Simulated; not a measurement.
# PrMn2Si2, r2SCAN: a self-consistent calculation at fixed positions

Program: an electronic-structure code (development build), plane waves with its own PAW datasets. The cell matches entry 1008544 of the Crystallography Open Database, at 0.986 times its volume per atom.

## Input

Lengths are in Å, energies in eV and positions fractional. Keys for the starting density, mixing and convergence are left out.

```yaml
crystal:
  lattice:
    - [0.0, 4.001146, 0.0]
    - [4.001146, 0.0, 0.0]
    - [2.000573, 2.000573, -5.249265]
  atoms:
    - { symbol: Pr, position: [0.0, 0.0, 0.0] }
    - { symbol: Mn, position: [0.75, 0.25, 0.5] }
    - { symbol: Mn, position: [0.25, 0.75, 0.5] }
    - { symbol: Si, position: [0.3799, 0.3799, 0.2402] }
    - { symbol: Si, position: [0.6201, 0.6201, 0.7598] }
kpoints:
  mp_grid: { grid: [5, 5, 4], shift: [0.0, 0.0, 0.0] }
magnetization:
  spin_polarized: false
scf:
  occupations: { method: fermi_dirac }
  lower_state_search: standard
hamiltonian:
  pseudopotentials: { kind: paw }
  xc: r2scan
basis:
  ecutwfc: 500
```

## Result

- Free energy: -16034.8691 eV per cell, -3206.9738 eV per atom (its zero depends on the PAW datasets)
- Energy extrapolated to zero smearing: -16034.6344 eV per cell
- Valence electrons: 51
- k-points at the start of the run: 33
- Spin: not polarised

Electrons near each atom are the smooth valence density's integral over a sphere (radii in Å: Pr 1.40, Mn 1.40, Si 1.40). The spheres may overlap, only waves up to 11 Å⁻¹ are summed, and the values aren't ionic charges.

| Atom | Electrons |
|---|---|
| Pr 1 | 10.40 |
| Mn 2 | 14.69 |
| Mn 3 | 14.69 |
| Si 4 | 3.69 |
| Si 5 | 3.69 |

Long-wave Fourier components of the smooth valence density, as its integral over the cell times exp(-iG·r), in electrons:

| h k l | d, Å | Re | Im |
|---|---|---|---|
| 0 0 1 | 5.249 | -16.6 | 0.00 |
| 0 1 0 | 3.739 | 4.69 | 0.00 |
| 0 1 1 | 3.739 | 4.69 | 0.00 |
| 1 0 0 | 3.739 | 4.69 | 0.00 |
| 1 0 1 | 3.739 | 4.69 | 0.00 |
| 1 1 1 | 2.829 | -13.2 | 0.00 |
| 1 -1 0 | 2.829 | -13.2 | 0.00 |
| 0 1 2 | 2.634 | 5.38 | 0.00 |
| 0 1 -1 | 2.634 | 5.38 | 0.00 |
| 1 0 2 | 2.634 | 5.38 | 0.00 |
| 1 0 -1 | 2.634 | 5.38 | 0.00 |
| 0 0 2 | 2.625 | 21.9 | 0.00 |
| 1 1 0 | 2.490 | 22.2 | 0.00 |
| 1 1 2 | 2.490 | 22.2 | 0.00 |

This state isn't known to be the ground state.
